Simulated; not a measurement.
# Ge9Cs3, r2SCAN: a self-consistent calculation at fixed positions

Program: an electronic-structure code (development build), plane waves with its own PAW datasets. The cell is a known structure type with other elements put in, at an estimated volume. It was generated, and needn't be a real material.

## Input

Lengths are in Å, energies in eV and positions fractional. Keys for the starting density, mixing and convergence are left out.

```yaml
crystal:
  lattice:
    - [0.0, 6.51529, 0.0]
    - [6.51529, 0.0, 0.0]
    - [3.257645, 3.257645, -7.76759]
  atoms:
    - { symbol: Ge, position: [0.6084, 0.305, 0.7832] }
    - { symbol: Ge, position: [0.695, 0.3916, 0.2168] }
    - { symbol: Ge, position: [0.6084, 0.9118, 0.7832] }
    - { symbol: Ge, position: [0.0882, 0.3916, 0.2168] }
    - { symbol: Ge, position: [0.5, 0.5, 0.0] }
    - { symbol: Ge, position: [0.7792, 0.5726, 0.4416] }
    - { symbol: Ge, position: [0.4274, 0.2208, 0.5584] }
    - { symbol: Ge, position: [0.7792, 0.9858, 0.4416] }
    - { symbol: Ge, position: [0.0142, 0.2208, 0.5584] }
    - { symbol: Cs, position: [0.1278, 0.6278, 0.7444] }
    - { symbol: Cs, position: [0.3722, 0.8722, 0.2556] }
    - { symbol: Cs, position: [0.0, 0.0, 0.0] }
kpoints:
  mp_grid: { grid: [3, 3, 3], shift: [0.0, 0.0, 0.5] }
magnetization:
  spin_polarized: false
scf:
  occupations: { method: fermi_dirac, width: 0.0301 }
  lower_state_search: "off"
hamiltonian:
  pseudopotentials: { kind: paw }
  xc: r2scan
basis:
  ecutwfc: 500
```

## Result

- Free energy: -55781.9994 eV per cell, -4648.5000 eV per atom (its zero depends on the PAW datasets)
- Energy extrapolated to zero smearing: -55781.9859 eV per cell
- Valence electrons: 153
- k-points at the start of the run: 6
- Spin: not polarised

Electrons near each atom are the smooth valence density's integral over a sphere (radii in Å: Ge 1.40, Cs 1.40). The spheres may overlap, only waves up to 11 Å⁻¹ are summed, and the values aren't ionic charges.

| Atom | Electrons |
|---|---|
| Ge 1 | 12.89 |
| Ge 2 | 12.89 |
| Ge 3 | 12.89 |
| Ge 4 | 12.89 |
| Ge 5 | 12.95 |
| Ge 6 | 12.78 |
| Ge 7 | 12.78 |
| Ge 8 | 12.78 |
| Ge 9 | 12.78 |
| Cs 10 | 6.73 |
| Cs 11 | 6.73 |
| Cs 12 | 6.68 |

Long-wave Fourier components of the smooth valence density, as its integral over the cell times exp(-iG·r), in electrons:

| h k l | d, Å | Re | Im |
|---|---|---|---|
| 0 0 1 | 7.768 | -18.1 | 0.00 |
| 0 1 0 | 6.008 | -13.3 | -29.6 |
| 1 0 0 | 6.008 | -13.3 | 29.6 |
| 0 1 1 | 6.008 | -13.3 | 29.6 |
| 1 0 1 | 6.008 | -13.3 | -29.6 |
| 1 1 1 | 4.607 | 3.64 | 0.00 |
| 1 -1 0 | 4.607 | 3.64 | 0.00 |
| 0 1 2 | 4.054 | -14.5 | 6.32 |
| 0 1 -1 | 4.054 | -14.5 | -6.32 |
| 1 0 2 | 4.054 | -14.5 | -6.32 |
| 1 0 -1 | 4.054 | -14.5 | 6.32 |
| 1 1 0 | 3.962 | 1.75 | 0.00 |
| 1 -1 1 | 3.962 | 1.75 | 0.00 |
| 1 -1 -1 | 3.962 | 1.75 | 0.00 |

This state isn't known to be the ground state.
